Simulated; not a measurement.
# Ga2Ti2Co4, PBE: a self-consistent calculation at fixed positions

Program: an electronic-structure code (development build), plane waves with its own PAW datasets. The cell is disordered. It was generated, and needn't be a real material.

## Input

Lengths are in Å, energies in eV and positions fractional. Keys for the starting density, mixing and convergence are left out.

```yaml
crystal:
  lattice:
    - [4.386875, -0.612186, -0.685815]
    - [-0.047316, 5.170845, 0.710248]
    - [-0.25935, 0.82637, 4.760781]
  atoms:
    - { symbol: Ga, position: [0.040515, 0.194727, 0.66715] }
    - { symbol: Ga, position: [0.922619, 0.808382, 0.059154] }
    - { symbol: Ti, position: [0.036728, 0.27821, 0.139089] }
    - { symbol: Ti, position: [0.5429, 0.386342, 0.523288] }
    - { symbol: Co, position: [0.442259, 0.946957, 0.893412] }
    - { symbol: Co, position: [0.133404, 0.647006, 0.637279] }
    - { symbol: Co, position: [0.539531, 0.479241, 0.991998] }
    - { symbol: Co, position: [0.446084, 0.966125, 0.361057] }
kpoints:
  mp_grid: { grid: [4, 4, 4], shift: [0.0, 0.5, 0.0] }
magnetization:
  spin_polarized: false
scf:
  occupations: { method: fermi_dirac }
  lower_state_search: "off"
hamiltonian:
  pseudopotentials: { kind: paw }
  xc: pbe
basis:
  ecutwfc: 420
```

## Result

- Free energy: -33068.7578 eV per cell, -4133.5947 eV per atom (its zero depends on the PAW datasets)
- Energy extrapolated to zero smearing: -33068.5896 eV per cell
- Valence electrons: 118
- k-points at the start of the run: 32
- Spin: not polarised

Electrons near each atom are the smooth valence density's integral over a sphere (radii in Å: Ga 1.40, Ti 1.40, Co 1.39). The spheres may overlap, only waves up to 11 Å⁻¹ are summed, and the values aren't ionic charges.

| Atom | Electrons |
|---|---|
| Ga 1 | 12.83 |
| Ga 2 | 12.58 |
| Ti 3 | 11.27 |
| Ti 4 | 11.27 |
| Co 5 | 17.16 |
| Co 6 | 16.96 |
| Co 7 | 17.11 |
| Co 8 | 16.83 |

Long-wave Fourier components of the smooth valence density, as the integral over the cell of the density times exp(-iG·r), in electrons:

| h k l | d, Å | Re | Im |
|---|---|---|---|
| 0 1 0 | 4.947 | 3.64 | 2.05 |
| 0 0 1 | 4.529 | 8.72 | 9.46 |
| 1 0 0 | 4.342 | -11.9 | -14.7 |
| 0 1 1 | 3.926 | -2.56 | -1.04 |
| 1 0 -1 | 3.477 | -13.6 | 5.21 |
| 1 -1 0 | 3.445 | -9.95 | -5.27 |
| 1 -1 -1 | 3.349 | 21.1 | 3.58 |
| 1 1 0 | 3.107 | -2.11 | -7.57 |
| 0 1 -1 | 2.957 | 2.33 | 12.4 |
| 1 0 1 | 2.876 | 3.61 | 16.1 |
| 1 1 1 | 2.611 | -2.58 | 2.65 |
| 1 1 -1 | 2.516 | 4.09 | -13.2 |
| 0 2 1 | 2.479 | 20.7 | 12.6 |
| 0 2 0 | 2.473 | 9.79 | 12.1 |

This state isn't known to be the ground state. Spin polarisation was switched off, and a magnetic state may lie much lower.
